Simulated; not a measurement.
# Ru2, a composed functional: a self-consistent calculation at fixed positions

Program: an electronic-structure code (development build), plane waves with its own PAW datasets. The cell is a known structure type with other elements put in, at an estimated volume. It was generated, and needn't be a real material.

## Input

Lengths are in Å, energies in eV and positions fractional. Keys for the starting density, mixing and convergence are left out.

```yaml
crystal:
  lattice:
    - [1.379053, 2.388588, 0.0]
    - [-1.379053, 2.388588, 0.0]
    - [0.0, 0.0, 4.355171]
  atoms:
    - { symbol: Ru, position: [0.33333, 0.33334, 0.25], spin: 2.0 }
    - { symbol: Ru, position: [0.66666, 0.66667, 0.75], spin: 2.0 }
kpoints:
  mp_grid: { grid: [5, 5, 3], shift: [0, 0, 0] }
magnetization:
  spin_polarized: true
scf:
  occupations: { method: fermi_dirac }
hamiltonian:
  pseudopotentials: { kind: paw }
  xc:
    exchange: pbe
    correlation: pbe
    exx: [{ coeff: 0.212, omega: 0.443 }, { coeff: 0.039 }]
basis:
  ecutwfc: 420
```

## Result

The hybrid ran on the mesh above. Its free energy and density were then corrected to a 7×7×4 mesh, by adding the change that a PBE run showed between the two meshes.

- Free energy: -11760.0696 eV per cell, -5880.0348 eV per atom (its zero depends on the PAW datasets)
- Valence electrons: 32
- k-points at the start of the run: 10
- Spin: collinear, with every site's spin moment under 0.01 μB

Electrons near each atom are the smooth valence density's integral over a sphere (radii in Å: Ru 1.40). The spheres may overlap, only waves up to 11 Å⁻¹ are summed, and the values aren't ionic charges.

| Atom | Electrons |
|---|---|
| Ru 1 | 15.26 |
| Ru 2 | 15.26 |

Long-wave Fourier components of the smooth valence density, as its integral over the cell times exp(-iG·r), in electrons:

| h k l | d, Å | Re | Im |
|---|---|---|---|
| 0 1 0 | 2.389 | -7.44 | 0.00 |
| 1 0 0 | 2.389 | -7.44 | 0.00 |
| 1 1 0 | 2.389 | -7.44 | 0.00 |
| 0 0 2 | 2.178 | -13.1 | 0.00 |
| 0 1 1 | 2.094 | -10.7 | 0.00 |
| 0 1 -1 | 2.094 | 10.7 | 0.00 |
| 1 0 1 | 2.094 | -10.7 | 0.00 |
| 1 0 -1 | 2.094 | 10.7 | 0.00 |
| 1 1 1 | 2.094 | 10.7 | 0.00 |
| 1 1 -1 | 2.094 | -10.7 | 0.00 |
| 0 1 2 | 1.609 | 3.71 | 0.00 |
| 0 1 -2 | 1.609 | 3.71 | 0.00 |
| 1 0 2 | 1.609 | 3.71 | 0.00 |
| 1 0 -2 | 1.609 | 3.71 | 0.00 |

This state isn't known to be the ground state.
